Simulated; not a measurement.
# Nb4O5FK, PBE: a self-consistent calculation at fixed positions

Program: an electronic-structure code (development build), plane waves with its own PAW datasets. The cell is a slab in vacuum. It was generated, and needn't be a real material.

## Input

Lengths are in Å, energies in eV and positions fractional. Keys for the starting density, mixing and convergence are left out.

```yaml
crystal:
  lattice:
    - [4.016552, 0.0, 0.0]
    - [-0.091802, -8.926797, 0.0]
    - [0.0, 0.0, 17.64407686]
  atoms:
    - { symbol: Nb, position: [0.991495, 0.975433, 0.42696377] }
    - { symbol: Nb, position: [0.484197, 0.870725, 0.50615413] }
    - { symbol: O, position: [0.006268, 0.862523, 0.51109138] }
    - { symbol: Nb, position: [0.530615, 0.173772, 0.46613199] }
    - { symbol: Nb, position: [0.550419, 0.574813, 0.57911448] }
    - { symbol: F, position: [0.509446, 0.386198, 0.50420023] }
    - { symbol: O, position: [0.485445, 0.087761, 0.57051962] }
    - { symbol: O, position: [0.004698, 0.181481, 0.47158027] }
    - { symbol: O, position: [0.454727, 0.687932, 0.46634691] }
    - { symbol: O, position: [0.049979, 0.604275, 0.56226682] }
    - { symbol: K, position: [0.971935, 0.470543, 0.42088552] }
kpoints:
  mp_grid: { grid: [5, 2, 1], shift: [0.0, 0.0, 0.0] }
magnetization:
  spin_polarized: false
scf:
  occupations: { method: fermi_dirac }
hamiltonian:
  pseudopotentials: { kind: paw }
  xc: pbe
basis:
  ecutwfc: 420
efield:
  axis: 3
  dipole_correction: true
```

## Result

- Free energy: -23390.7779 eV per cell, -2126.4344 eV per atom (its zero depends on the PAW datasets)
- Energy extrapolated to zero smearing: -23390.6683 eV per cell
- Valence electrons: 98
- k-points at the start of the run: 6
- Spin: not polarised

Electrons near each atom are the smooth valence density's integral over a sphere (radii in Å: Nb 1.40, O 0.95, F 0.96, K 1.40). The spheres may overlap, only waves up to 11 Å⁻¹ are summed, and the values aren't ionic charges.

| Atom | Electrons |
|---|---|
| Nb 1 | 12.22 |
| Nb 2 | 12.36 |
| O 3 | 5.93 |
| Nb 4 | 11.95 |
| Nb 5 | 11.31 |
| F 6 | 6.77 |
| O 7 | 5.55 |
| O 8 | 5.82 |
| O 9 | 5.76 |
| O 10 | 5.64 |
| K 11 | 7.88 |

Long-wave Fourier components of the smooth valence density, as the integral over the cell of the density times exp(-iG·r), in electrons:

| h k l | d, Å | Re | Im |
|---|---|---|---|
| 0 0 1 | 17.644 | -90.9 | -2.76 |
| 0 1 0 | 8.927 | 6.38 | 4.23 |
| 0 0 2 | 8.822 | 72.1 | 4.90 |
| 0 1 1 | 7.965 | -11.7 | -10.3 |
| 0 1 -1 | 7.965 | -1.91 | 2.72 |
| 0 1 2 | 6.275 | 16.5 | 13.7 |
| 0 1 -2 | 6.275 | -0.64 | -8.37 |
| 0 0 3 | 5.881 | -47.8 | -6.30 |
| 0 1 3 | 4.911 | -19.5 | -13.7 |
| 0 1 -3 | 4.911 | 1.27 | 11.4 |
| 0 2 0 | 4.463 | 11.4 | -7.18 |
| 0 0 4 | 4.411 | 24.4 | 7.15 |
| 0 2 1 | 4.327 | -3.10 | 5.19 |
| 0 2 -1 | 4.327 | -14.7 | 5.89 |

This state isn't known to be the ground state.
